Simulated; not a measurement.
# Yb2Se2, PBE +U with spin-orbit coupling: a self-consistent calculation at fixed positions

Program: an electronic-structure code (development build), plane waves with its own PAW datasets. The cell matches entry 1539487 of the Crystallography Open Database, at 0.985 times its volume per atom.

## Input

Lengths are in Å, energies in eV and positions fractional. Keys for the starting density, mixing and convergence are left out.

```yaml
crystal:
  lattice:
    - [2.95094064, 2.95094064, 5.90188127]
    - [5.90188127, 2.95094064, 2.95094064]
    - [2.95094064, 5.90188127, 2.95094064]
  atoms:
    - { symbol: Yb, position: [0.25, 0.25, 0.25], spin: 1, spin_axis: [0.40825, 0.8165, 0.40825] }
    - { symbol: Yb, position: [0.75, 0.75, 0.75], spin: 1, spin_axis: [0.40825, 0.8165, 0.40825] }
    - { symbol: Se, position: [0.0, 0.0, 0.0] }
    - { symbol: Se, position: [0.5, 0.5, 0.5] }
kpoints:
  mp_grid: { grid: [5, 5, 5], shift: [0.0, 0.0, 0.0] }
magnetization:
  noncollinear: true
  spin_orbit: true
scf:
  occupations: { method: fermi_dirac, width: 0.0174 }
hamiltonian:
  pseudopotentials: { kind: paw_fr }
  xc: pbe
  hubbard:
    projectors: all-electron-ortho-atomic
    sites: [{ species: Yb, l: f, u_eff: 3.85 }]
basis:
  ecutwfc: 420
```

## Result

- Free energy: -38567.5117 eV per cell, -9641.8779 eV per atom (its zero depends on the PAW datasets)
- Energy extrapolated to zero smearing: -38567.5117 eV per cell
- Valence electrons: 80
- k-points at the start of the run: 39
- Spin: spinor wavefunctions, with every site's spin moment under 0.01 μB

Electrons near each atom are the smooth valence density's integral over a sphere (radii in Å: Yb 1.40, Se 1.40). The spheres may overlap, only waves up to 11 Å⁻¹ are summed, and the values aren't ionic charges.

| Atom | Electrons |
|---|---|
| Yb 1 | 22.12 |
| Yb 2 | 22.12 |
| Se 3 | 15.15 |
| Se 4 | 15.15 |

Eigenvalues of the Hubbard occupation matrices (spin and orbital together):

- Yb 1 4f: 0.99 0.99 0.99 0.99 0.99 0.99 0.99 0.99 1.00 1.00 1.00 1.00 1.00 1.00
- Yb 2 4f: 0.99 0.99 0.99 0.99 0.99 0.99 0.99 0.99 1.00 1.00 1.00 1.00 1.00 1.00

Long-wave Fourier components of the smooth valence density, as its integral over the cell times exp(-iG·r), in electrons:

| h k l | d, Å | Re | Im |
|---|---|---|---|
| 2 2 2 | 3.408 | -11.7 | 0.00 |
| 0 1 1 | 3.408 | -11.7 | 0.00 |
| 1 0 1 | 3.408 | -11.7 | 0.00 |
| 1 1 0 | 3.408 | -11.7 | 0.00 |
| 1 1 2 | 2.951 | 54.4 | 0.00 |
| 2 1 1 | 2.951 | 54.4 | 0.00 |
| 1 2 1 | 2.951 | 54.4 | 0.00 |
| 2 3 3 | 2.087 | 41.2 | 0.00 |
| 3 2 3 | 2.087 | 41.2 | 0.00 |
| 3 3 2 | 2.087 | 41.2 | 0.00 |
| 1 0 -1 | 2.087 | 41.2 | 0.00 |
| 0 1 -1 | 2.087 | 41.2 | 0.00 |
| 1 -1 0 | 2.087 | 41.2 | 0.00 |
| 3 3 4 | 1.780 | -7.29 | 0.00 |

This state isn't known to be the ground state.
